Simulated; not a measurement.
# MnO2H2, a composed functional: a self-consistent calculation at fixed positions

Program: an electronic-structure code (development build), plane waves with its own PAW datasets. The cell is a known structure type with other elements put in, then strained and with its atoms displaced. It was generated, and needn't be a real material.

## Input

Lengths are in Å, energies in eV and positions fractional. Keys for the starting density, mixing and convergence are left out.

```yaml
crystal:
  lattice:
    - [1.468869, 2.638724, 0.042088]
    - [-1.598819, 2.713751, 0.034375]
    - [0.0117, 0.066964, 4.732046]
  atoms:
    - { symbol: Mn, position: [0.949044, 0.989564, 0.990664], spin: 4.5 }
    - { symbol: O, position: [0.332245, 0.338624, 0.236028], spin: 0.0 }
    - { symbol: O, position: [0.702631, 0.62821, 0.777815], spin: 0.0 }
    - { symbol: H, position: [0.330022, 0.304858, 0.441827], spin: 0.0 }
    - { symbol: H, position: [0.674698, 0.67181, 0.577203], spin: 0.0 }
kpoints:
  mp_grid: { grid: [7, 7, 4], shift: [0, 0, 0] }
magnetization:
  spin_polarized: true
scf:
  occupations: { method: fermi_dirac }
hamiltonian:
  pseudopotentials: { kind: paw }
  xc:
    exchange: pbe
    correlation: pbe
    exx: { coeff: 0.424, omega: 0.229 }
basis:
  ecutwfc: 420
```

## Result

- Free energy: -5065.8965 eV per cell, -1013.1793 eV per atom (its zero depends on the PAW datasets)
- Energy extrapolated to zero smearing: -5065.8965 eV per cell
- Valence electrons: 29
- k-points at the start of the run: 99
- Spin: collinear
- Total spin moment of the cell: about 5.0 μB

Electrons near each atom are the smooth valence density's integral over a sphere (radii in Å: Mn 1.40, O 0.95, H 0.66). The spheres may overlap, only waves up to 11 Å⁻¹ are summed, and the values aren't ionic charges. The spin moments are the program's own, from other spheres that don't overlap.

| Atom | Electrons | Spin moment, μB |
|---|---|---|
| Mn 1 | 14.71 | 4.07 |
| O 2 | 5.96 | 0.05 |
| O 3 | 6.02 | 0.04 |
| H 4 | 1.04 | 0.01 |
| H 5 | 1.09 | 0.01 |

Long-wave Fourier components of the smooth valence density, as its integral over the cell times exp(-iG·r), in electrons:

| h k l | d, Å | Re | Im |
|---|---|---|---|
| 0 0 1 | 4.731 | 12.7 | 0.71 |
| 0 1 0 | 2.717 | 4.19 | 0.08 |
| 1 1 0 | 2.673 | 4.37 | 3.62 |
| 1 0 0 | 2.605 | 5.40 | 3.36 |
| 0 1 1 | 2.365 | 2.32 | 0.70 |
| 0 0 2 | 2.365 | 1.90 | 1.64 |
| 1 1 1 | 2.356 | 14.7 | 3.50 |
| 0 1 -1 | 2.347 | 14.7 | 0.93 |
| 1 0 1 | 2.300 | 1.15 | 4.29 |
| 1 1 -1 | 2.299 | 1.58 | 2.56 |
| 1 0 -1 | 2.264 | 15.1 | 1.83 |
| 1 1 2 | 1.797 | 9.04 | 3.03 |
| 0 1 2 | 1.792 | 9.02 | 1.26 |
| 0 1 -2 | 1.776 | 10.2 | 0.30 |

This state isn't known to be the ground state.
